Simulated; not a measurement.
# Cr2Sm2O8, BLYP: a self-consistent calculation at fixed positions

Program: an electronic-structure code (development build), plane waves with its own PAW datasets. The cell matches entry 1521241 of the Crystallography Open Database, at 1.044 times its volume per atom.

## Input

Lengths are in Å, energies in eV and positions fractional. Keys for the starting density, mixing and convergence are left out.

```yaml
crystal:
  lattice:
    - [-3.674413, 3.674413, 3.219423]
    - [3.674413, -3.674413, 3.219423]
    - [3.674413, 3.674413, -3.219423]
  atoms:
    - { symbol: Cr, position: [0.625, 0.375, 0.25] }
    - { symbol: Cr, position: [0.375, 0.625, 0.75] }
    - { symbol: Sm, position: [0.875, 0.125, 0.75] }
    - { symbol: Sm, position: [0.125, 0.875, 0.25] }
    - { symbol: O, position: [0.637, 0.208, 0.429] }
    - { symbol: O, position: [0.208, 0.279, 0.571] }
    - { symbol: O, position: [0.279, 0.208, 0.071] }
    - { symbol: O, position: [0.208, 0.637, 0.929] }
    - { symbol: O, position: [0.363, 0.792, 0.571] }
    - { symbol: O, position: [0.792, 0.363, 0.071] }
    - { symbol: O, position: [0.721, 0.792, 0.929] }
    - { symbol: O, position: [0.792, 0.721, 0.429] }
kpoints:
  mp_grid: { grid: [4, 4, 4], shift: [0.0, 0.0, 0.0] }
magnetization:
  spin_polarized: false
scf:
  occupations: { method: tetrahedron }
  lower_state_search: "off"
hamiltonian:
  pseudopotentials: { kind: paw }
  xc: blyp
basis:
  ecutwfc: 420
```

## Result

- Free energy: -27857.8747 eV per cell, -2321.4896 eV per atom (its zero depends on the PAW datasets)
- Valence electrons: 108
- k-points at the start of the run: 13
- Spin: not polarised

Electrons near each atom are the smooth valence density's integral over a sphere (radii in Å: Cr 1.40, Sm 1.40, O 0.95). The spheres may overlap, only waves up to 11 Å⁻¹ are summed, and the values aren't ionic charges.

| Atom | Electrons |
|---|---|
| Cr 1 | 16.08 |
| Cr 2 | 16.08 |
| Sm 3 | 13.63 |
| Sm 4 | 13.63 |
| O 5 | 5.70 |
| O 6 | 5.70 |
| O 7 | 5.70 |
| O 8 | 5.70 |
| O 9 | 5.70 |
| O 10 | 5.70 |
| O 11 | 5.70 |
| O 12 | 5.70 |

Long-wave Fourier components of the smooth valence density, as its integral over the cell times exp(-iG·r), in electrons:

| h k l | d, Å | Re | Im |
|---|---|---|---|
| 0 1 0 | 4.843 | -2.63 | 0.00 |
| 0 1 -1 | 4.843 | 2.63 | 0.00 |
| 1 0 0 | 4.843 | -2.63 | 0.00 |
| 1 0 -1 | 4.843 | -2.63 | 0.00 |
| 1 -1 1 | 3.674 | -48.3 | 0.00 |
| 1 -1 -1 | 3.674 | 48.3 | 0.00 |
| 0 1 1 | 2.927 | -11.0 | 0.00 |
| 0 1 -2 | 2.927 | 11.0 | 0.00 |
| 1 0 1 | 2.927 | 11.0 | 0.00 |
| 1 0 -2 | 2.927 | 11.0 | 0.00 |
| 1 -2 0 | 2.927 | 11.0 | 0.00 |
| 1 -2 1 | 2.927 | 11.0 | 0.00 |
| 2 -1 0 | 2.927 | 11.0 | 0.00 |
| 2 -1 -1 | 2.927 | -11.0 | 0.00 |

A later search on this cell and these settings reached a state 32 meV per atom lower, so the state above isn't the ground state.
